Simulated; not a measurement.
# CdCrF6, PBE +U: a self-consistent calculation at fixed positions

Program: an electronic-structure code (development build), plane waves with its own PAW datasets. The cell is strained, with displaced atoms. It was generated, and needn't be a real material.

## Input

Lengths are in Å, energies in eV and positions fractional. Keys for the starting density, mixing and convergence are left out.

```yaml
crystal:
  lattice:
    - [2.400955, 4.363228, 0.199893]
    - [-2.561381, 4.45585, 0.118754]
    - [0.127538, -2.771768, 4.627506]
  atoms:
    - { symbol: Cd, position: [0.502715, 0.500173, 0.523307] }
    - { symbol: Cr, position: [0.992896, 0.990547, 0.978722] }
    - { symbol: F, position: [0.219403, 0.607075, 0.78707] }
    - { symbol: F, position: [0.926549, 0.228705, 0.790042] }
    - { symbol: F, position: [0.607974, 0.929511, 0.784186] }
    - { symbol: F, position: [0.793373, 0.330409, 0.20941] }
    - { symbol: F, position: [0.069694, 0.781383, 0.255907] }
    - { symbol: F, position: [0.366266, 0.080946, 0.22628] }
kpoints:
  mp_grid: { grid: [4, 4, 4], shift: [0.0, 0.5, 0.0] }
magnetization:
  spin_polarized: true
scf:
  occupations: { method: fermi_dirac }
hamiltonian:
  pseudopotentials: { kind: paw }
  xc: pbe
  hubbard:
    projectors: all-electron-ortho-atomic
    sites: [{ species: Cr, l: d, u_eff: 3.41 }]
basis:
  ecutwfc: 420
```

## Result

- Free energy: -16481.0429 eV per cell, -2060.1304 eV per atom (its zero depends on the PAW datasets)
- Energy extrapolated to zero smearing: -16481.0421 eV per cell
- Valence electrons: 76
- k-points at the start of the run: 32
- Spin: collinear
- Total spin moment of the cell: about 2.0 μB

Electrons near each atom are the smooth valence density's integral over a sphere (radii in Å: Cd 1.40, Cr 1.40, F 0.96). The spheres may overlap, only waves up to 11 Å⁻¹ are summed, and the values aren't ionic charges. The spin moments are the program's own, from other spheres that don't overlap.

| Atom | Electrons | Spin moment, μB |
|---|---|---|
| Cd 1 | 18.64 | 0.00 |
| Cr 2 | 15.36 | 1.54 |
| F 3 | 6.77 | -0.01 |
| F 4 | 6.76 | -0.01 |
| F 5 | 6.71 | 0.01 |
| F 6 | 6.78 | 0.00 |
| F 7 | 6.68 | -0.02 |
| F 8 | 6.69 | 0.01 |

Eigenvalues of the Hubbard occupation matrices (spin up; spin down):

- Cr 2 3d: 0.28 0.33 0.36 0.97 0.97; 0.13 0.15 0.19 0.27 0.30

Long-wave Fourier components of the smooth valence density, as its integral over the cell times exp(-iG·r), in electrons:

| h k l | d, Å | Re | Im |
|---|---|---|---|
| 0 0 1 | 4.723 | 1.57 | 3.53 |
| 0 1 0 | 4.202 | 0.22 | -1.29 |
| 1 0 0 | 4.144 | -0.12 | -0.02 |
| 1 1 -1 | 4.117 | -1.65 | -1.71 |
| 1 1 0 | 3.864 | 27.9 | 1.25 |
| 0 1 -1 | 3.723 | 27.8 | 1.43 |
| 1 0 -1 | 3.545 | 26.7 | 3.31 |
| 1 0 1 | 2.811 | 19.7 | -0.82 |
| 0 1 1 | 2.765 | 19.1 | -3.80 |
| 1 1 -2 | 2.666 | 21.6 | 0.89 |
| 1 2 -1 | 2.568 | 6.00 | -0.14 |
| 2 1 -1 | 2.482 | 7.06 | -0.44 |
| 1 -1 0 | 2.479 | 5.39 | 1.26 |
| 1 1 1 | 2.465 | -5.90 | 1.35 |

This state isn't known to be the ground state.
